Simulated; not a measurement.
# CoPt2Cr, PBE: a self-consistent calculation at fixed positions

Program: an electronic-structure code (development build), plane waves with its own PAW datasets. The cell is strained, with displaced atoms. It was generated, and needn't be a real material.

## Input

Lengths are in Å, energies in eV and positions fractional. Keys for the starting density, mixing and convergence are left out.

```yaml
crystal:
  lattice:
    - [3.830363, -0.016116, 0.004924]
    - [-0.016116, 3.814702, -0.002646]
    - [0.00483, -0.002595, 3.731619]
  atoms:
    - { symbol: Co, position: [0.499772, 0.550222, 0.972756] }
    - { symbol: Pt, position: [0.034699, 0.574932, 0.445356] }
    - { symbol: Pt, position: [0.527555, 0.087931, 0.472279] }
    - { symbol: Cr, position: [0.962089, 0.041624, 0.949444] }
kpoints:
  mp_grid: { grid: [5, 5, 5], shift: [0.5, 0.5, 0.5] }
magnetization:
  spin_polarized: false
scf:
  occupations: { method: fermi_dirac }
  lower_state_search: "off"
hamiltonian:
  pseudopotentials: { kind: paw }
  xc: pbe
basis:
  ecutwfc: 420
```

## Result

- Free energy: -33549.8466 eV per cell, -8387.4616 eV per atom (its zero depends on the PAW datasets)
- Energy extrapolated to zero smearing: -33549.7094 eV per cell
- Valence electrons: 67
- k-points at the start of the run: 63
- Spin: not polarised

Electrons near each atom are the smooth valence density's integral over a sphere (radii in Å: Co 1.39, Pt 1.40, Cr 1.40). The spheres may overlap, only waves up to 11 Å⁻¹ are summed, and the values aren't ionic charges.

| Atom | Electrons |
|---|---|
| Co 1 | 16.88 |
| Pt 2 | 17.21 |
| Pt 3 | 17.24 |
| Cr 4 | 13.60 |

Long-wave Fourier components of the smooth valence density, as its integral over the cell times exp(-iG·r), in electrons:

| h k l | d, Å | Re | Im |
|---|---|---|---|
| 1 0 0 | 3.830 | -3.67 | 1.97 |
| 0 1 0 | 3.815 | -3.46 | 0.65 |
| 0 0 1 | 3.732 | -0.93 | -0.85 |
| 1 -1 0 | 2.714 | 0.40 | 1.83 |
| 1 1 0 | 2.692 | 5.21 | 8.77 |
| 1 0 1 | 2.676 | -4.27 | 1.32 |
| 1 0 -1 | 2.669 | -2.17 | 3.17 |
| 0 1 -1 | 2.669 | -3.84 | 0.20 |
| 0 1 1 | 2.666 | -2.51 | 4.51 |
| 1 -1 1 | 2.198 | 26.4 | 18.1 |
| 1 -1 -1 | 2.192 | 31.8 | 3.63 |
| 1 1 1 | 2.184 | 30.1 | -5.68 |
| 1 1 -1 | 2.182 | 24.1 | -19.2 |
| 2 0 0 | 1.915 | 25.5 | -1.57 |

This state isn't known to be the ground state.
